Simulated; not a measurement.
# Tb2Si4Al4, r2SCAN: a self-consistent calculation at fixed positions

Program: an electronic-structure code (development build), plane waves with its own PAW datasets. The cell is a known structure type with other elements put in, at an estimated volume. It was generated, and needn't be a real material.

## Input

Lengths are in Å, energies in eV and positions fractional. Keys for the starting density, mixing and convergence are left out.

```yaml
crystal:
  lattice:
    - [4.09442001, 7.09173892, 0.0]
    - [-2.04721001, 3.54586946, 0.0]
    - [0.0, 0.0, 7.10868051]
  atoms:
    - { symbol: Tb, position: [0.0, 0.0, 0.0], spin: 6.0 }
    - { symbol: Tb, position: [0.5, 0.0, 0.0], spin: -6.0 }
    - { symbol: Si, position: [0.166665, 0.33334, 0.2617] }
    - { symbol: Si, position: [0.666665, 0.33334, 0.2617] }
    - { symbol: Si, position: [0.333335, 0.66666, 0.7383] }
    - { symbol: Si, position: [0.833335, 0.66666, 0.7383] }
    - { symbol: Al, position: [0.166665, 0.33334, 0.6298] }
    - { symbol: Al, position: [0.666665, 0.33334, 0.6298] }
    - { symbol: Al, position: [0.333335, 0.66666, 0.3702] }
    - { symbol: Al, position: [0.833335, 0.66666, 0.3702] }
kpoints:
  mp_grid: { grid: [3, 5, 3], shift: [0.5, 0.0, 0.5] }
magnetization:
  spin_polarized: true
scf:
  occupations: { method: gaussian, width: 0.0555 }
hamiltonian:
  pseudopotentials: { kind: paw }
  xc: r2scan
basis:
  ecutwfc: 500
```

## Result

- Free energy: -24635.6703 eV per cell, -2463.5670 eV per atom (its zero depends on the PAW datasets)
- Energy extrapolated to zero smearing: -24635.6665 eV per cell
- Valence electrons: 66
- k-points at the start of the run: 23
- Spin: collinear
- Total spin moment of the cell: about 0.0 μB

Electrons near each atom are the smooth valence density's integral over a sphere (radii in Å: Tb 1.40, Si 1.40, Al 1.40). The spheres may overlap, only waves up to 11 Å⁻¹ are summed, and the values aren't ionic charges. The spin moments are the program's own, from other spheres that don't overlap.

| Atom | Electrons | Spin moment, μB |
|---|---|---|
| Tb 1 | 16.70 | 5.94 |
| Tb 2 | 16.70 | -5.95 |
| Si 3 | 3.53 | 0.00 |
| Si 4 | 3.53 | 0.00 |
| Si 5 | 3.53 | 0.00 |
| Si 6 | 3.53 | 0.00 |
| Al 7 | 2.17 | 0.00 |
| Al 8 | 2.17 | 0.00 |
| Al 9 | 2.17 | 0.00 |
| Al 10 | 2.17 | 0.00 |

Long-wave Fourier components of the smooth valence density, as its integral over the cell times exp(-iG·r), in electrons:

| h k l | d, Å | Re | Im |
|---|---|---|---|
| 0 0 1 | 7.109 | 26.8 | 0.00 |
| 0 0 2 | 3.554 | 18.9 | 0.00 |
| 2 0 0 | 3.546 | 20.7 | 0.00 |
| 0 1 0 | 3.546 | 20.7 | 0.00 |
| 2 1 0 | 3.546 | 20.7 | 0.00 |
| 2 0 1 | 3.173 | 22.0 | 0.00 |
| 2 0 -1 | 3.173 | 27.9 | 0.00 |
| 0 1 1 | 3.173 | 22.0 | 0.00 |
| 0 1 -1 | 3.173 | 27.9 | 0.00 |
| 2 1 1 | 3.173 | 27.9 | 0.00 |
| 2 1 -1 | 3.173 | 22.0 | 0.00 |
| 2 0 2 | 2.510 | 20.7 | 0.00 |
| 2 0 -2 | 2.510 | 20.9 | 0.00 |
| 0 1 2 | 2.510 | 20.7 | 0.00 |

This state isn't known to be the ground state. An open f shell has many self-consistent states, and a run often ends in a higher one.
